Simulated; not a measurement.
# GdLaCo2AlC, LDA: a self-consistent calculation at fixed positions

Program: an electronic-structure code (development build), plane waves with its own PAW datasets. The cell is a crystal's, with a point defect. It was generated, and needn't be a real material.

## Input

Lengths are in Å, energies in eV and positions fractional. Keys for the starting density, mixing and convergence are left out.

```yaml
crystal:
  lattice:
    - [-2.131868, 2.901413, 4.44851]
    - [4.208213, 0.027732, -0.044211]
    - [2.172405, 3.011756, -4.504088]
  atoms:
    - { symbol: Gd, position: [0.172556, 0.689598, 0.803007] }
    - { symbol: La, position: [0.841372, 0.337833, 0.199444] }
    - { symbol: Co, position: [0.326124, 0.002191, 0.278524] }
    - { symbol: Co, position: [0.699288, 0.04174, 0.665865] }
    - { symbol: Al, position: [0.536822, 0.497935, 0.553005] }
    - { symbol: C, position: [0.026621, 0.035847, 0.015534] }
kpoints:
  mp_grid: { grid: [4, 5, 4], shift: [0.0, 0.0, 0.0] }
magnetization:
  spin_polarized: false
scf:
  occupations: { method: fermi_dirac }
  lower_state_search: "off"
hamiltonian:
  pseudopotentials: { kind: paw }
  xc: lda
basis:
  ecutwfc: 420
```

## Result

- Free energy: -26079.0384 eV per cell, -4346.5064 eV per atom (its zero depends on the PAW datasets)
- Energy extrapolated to zero smearing: -26078.5590 eV per cell
- Valence electrons: 70
- k-points at the start of the run: 42
- Spin: not polarised

Electrons near each atom are the smooth valence density's integral over a sphere (radii in Å: Gd 1.40, La 1.40, Co 1.39, Al 1.40, C 1.06). The spheres may overlap, only waves up to 11 Å⁻¹ are summed, and the values aren't ionic charges.

| Atom | Electrons |
|---|---|
| Gd 1 | 15.90 |
| La 2 | 8.28 |
| Co 3 | 17.43 |
| Co 4 | 17.16 |
| Al 5 | 2.44 |
| C 6 | 3.91 |

Long-wave Fourier components of the smooth valence density, as its integral over the cell times exp(-iG·r), in electrons:

| h k l | d, Å | Re | Im |
|---|---|---|---|
| 0 0 1 | 4.968 | -1.66 | 5.05 |
| 1 0 0 | 4.884 | 0.54 | -5.74 |
| 1 0 -1 | 4.453 | 19.7 | -12.3 |
| 1 -1 -1 | 3.836 | 22.1 | 3.10 |
| 0 1 0 | 3.773 | 21.7 | 2.29 |
| 0 1 1 | 3.449 | -19.4 | -0.76 |
| 1 -1 0 | 3.407 | -26.5 | -1.98 |
| 1 0 1 | 2.956 | -1.46 | -2.09 |
| 1 -1 -2 | 2.765 | 7.90 | 6.67 |
| 2 -1 -1 | 2.714 | -2.37 | 7.48 |
| 0 1 -1 | 2.697 | 1.27 | 6.96 |
| 1 1 0 | 2.691 | 3.53 | 4.84 |
| 1 0 -2 | 2.673 | -16.5 | 5.68 |
| 2 0 -1 | 2.634 | -19.9 | 4.99 |

This state isn't known to be the ground state.
